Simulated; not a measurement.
# Zr2Ni4, PBE +U: a self-consistent calculation at fixed positions

Program: an electronic-structure code (development build), plane waves with its own PAW datasets. The cell is a slab in vacuum. It was generated, and needn't be a real material.

## Input

Lengths are in Å, energies in eV and positions fractional. Keys for the starting density, mixing and convergence are left out.

```yaml
crystal:
  lattice:
    - [5.031857, 0.0, 0.0]
    - [-0.206935, -5.005776, 0.0]
    - [0.0, 0.0, 19.68128335]
  atoms:
    - { symbol: Zr, position: [0.200311, 0.814798, 0.48364794], spin: 0.0 }
    - { symbol: Zr, position: [0.696869, 0.814408, 0.5681176], spin: 0.0 }
    - { symbol: Ni, position: [0.945755, 0.326377, 0.52715469], spin: 2.0 }
    - { symbol: Ni, position: [0.694537, 0.074052, 0.43537016], spin: 2.0 }
    - { symbol: Ni, position: [0.697125, 0.564903, 0.43188241], spin: 2.0 }
    - { symbol: Ni, position: [0.439581, 0.299657, 0.52792285], spin: 2.0 }
kpoints:
  mp_grid: { grid: [4, 4, 1], shift: [0.5, 0.5, 0.0] }
magnetization:
  spin_polarized: true
scf:
  occupations: { method: gaussian, width: 0.0603 }
hamiltonian:
  pseudopotentials: { kind: paw }
  xc: pbe
  hubbard:
    projectors: all-electron-ortho-atomic
    sites: [{ species: Ni, l: d, u_eff: 2.0 }]
efield:
  axis: 3
  dipole_correction: true
basis:
  ecutwfc: 420
```

## Result

- Free energy: -31717.8214 eV per cell, -5286.3036 eV per atom (its zero depends on the PAW datasets)
- Energy extrapolated to zero smearing: -31717.8166 eV per cell
- Valence electrons: 96
- k-points at the start of the run: 8
- Spin: collinear
- Total spin moment of the cell: about 1.0 μB

Electrons near each atom are the smooth valence density's integral over a sphere (radii in Å: Zr 1.40, Ni 1.38). The spheres may overlap, only waves up to 11 Å⁻¹ are summed, and the values aren't ionic charges. The spin moments are the program's own, from other spheres that don't overlap.

| Atom | Electrons | Spin moment, μB |
|---|---|---|
| Zr 1 | 9.81 | 0.06 |
| Zr 2 | 9.83 | 0.23 |
| Ni 3 | 17.53 | -0.06 |
| Ni 4 | 17.43 | 0.35 |
| Ni 5 | 17.39 | 0.35 |
| Ni 6 | 17.52 | -0.07 |

Long-wave Fourier components of the smooth valence density, as its integral over the cell times exp(-iG·r), in electrons:

| h k l | d, Å | Re | Im |
|---|---|---|---|
| 0 0 1 | 19.681 | -90.3 | -4.68 |
| 0 0 2 | 9.841 | 74.6 | 7.91 |
| 0 0 3 | 6.560 | -52.6 | -8.53 |
| 1 0 0 | 5.028 | -10.7 | 29.6 |
| 0 1 0 | 5.006 | -5.84 | -14.3 |
| 0 0 4 | 4.920 | 28.9 | 5.98 |
| 1 0 1 | 4.871 | 17.7 | -23.4 |
| 1 0 -1 | 4.871 | 1.22 | -29.1 |
| 0 1 1 | 4.851 | 8.34 | 14.0 |
| 0 1 -1 | 4.851 | 3.30 | 15.3 |
| 1 0 2 | 4.477 | -21.0 | 11.7 |
| 1 0 -2 | 4.477 | 8.73 | 22.1 |
| 0 1 2 | 4.462 | -11.1 | -13.7 |
| 0 1 -2 | 4.462 | -0.40 | -17.0 |

This state isn't known to be the ground state.
